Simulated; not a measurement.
# Si2Ir2Pr2, r2SCAN: a self-consistent calculation at fixed positions

Program: an electronic-structure code (development build), plane waves with its own PAW datasets. The cell is a known structure type with other elements put in, then strained and with its atoms displaced. It was generated, and needn't be a real material.

## Input

Lengths are in Å, energies in eV and positions fractional. Keys for the starting density, mixing and convergence are left out.

```yaml
crystal:
  lattice:
    - [4.156627, -0.006969, -0.026656]
    - [-2.084349, 3.571918, 0.010569]
    - [-0.049928, -0.005968, 7.751174]
  atoms:
    - { symbol: Si, position: [0.380521, 0.657405, 0.782661] }
    - { symbol: Si, position: [0.66987, 0.313078, 0.228608] }
    - { symbol: Ir, position: [0.300186, 0.628924, 0.24144] }
    - { symbol: Ir, position: [0.604226, 0.271792, 0.765862] }
    - { symbol: Pr, position: [0.038449, 0.06487, 0.004031] }
    - { symbol: Pr, position: [0.002651, 0.998201, 0.512882] }
kpoints:
  mp_grid: { grid: [5, 5, 3], shift: [0.5, 0.0, 0.5] }
magnetization:
  spin_polarized: false
scf:
  occupations: { method: fermi_dirac }
  lower_state_search: "off"
hamiltonian:
  pseudopotentials: { kind: paw }
  xc: r2scan
basis:
  ecutwfc: 500
```

## Result

- Free energy: -39075.4888 eV per cell, -6512.5815 eV per atom (its zero depends on the PAW datasets)
- Energy extrapolated to zero smearing: -39075.2471 eV per cell
- Valence electrons: 68
- k-points at the start of the run: 38
- Spin: not polarised

Electrons near each atom are the smooth valence density's integral over a sphere (radii in Å: Si 1.40, Ir 1.40, Pr 1.40). The spheres may overlap, only waves up to 11 Å⁻¹ are summed, and the values aren't ionic charges.

| Atom | Electrons |
|---|---|
| Si 1 | 4.14 |
| Si 2 | 3.90 |
| Ir 3 | 16.31 |
| Ir 4 | 16.42 |
| Pr 5 | 10.68 |
| Pr 6 | 10.41 |

Long-wave Fourier components of the smooth valence density, as its integral over the cell times exp(-iG·r), in electrons:

| h k l | d, Å | Re | Im |
|---|---|---|---|
| 0 0 1 | 7.751 | 3.61 | 0.53 |
| 0 0 2 | 3.875 | -12.9 | -0.24 |
| 1 -1 0 | 3.597 | 1.32 | 1.48 |
| 1 0 0 | 3.586 | -1.13 | -5.54 |
| 0 1 0 | 3.568 | 2.22 | -6.02 |
| 1 -1 -1 | 3.276 | -17.6 | 0.13 |
| 1 0 -1 | 3.270 | 13.3 | 3.93 |
| 1 -1 1 | 3.250 | 15.5 | 1.73 |
| 0 1 -1 | 3.243 | -17.2 | -9.29 |
| 1 0 1 | 3.240 | -16.1 | -6.55 |
| 0 1 1 | 3.239 | 14.7 | 3.02 |
| 1 -1 -2 | 2.650 | 15.9 | 1.60 |
| 1 0 -2 | 2.648 | 20.7 | 3.88 |
| 0 1 -2 | 2.627 | 14.3 | 1.20 |

This state isn't known to be the ground state.
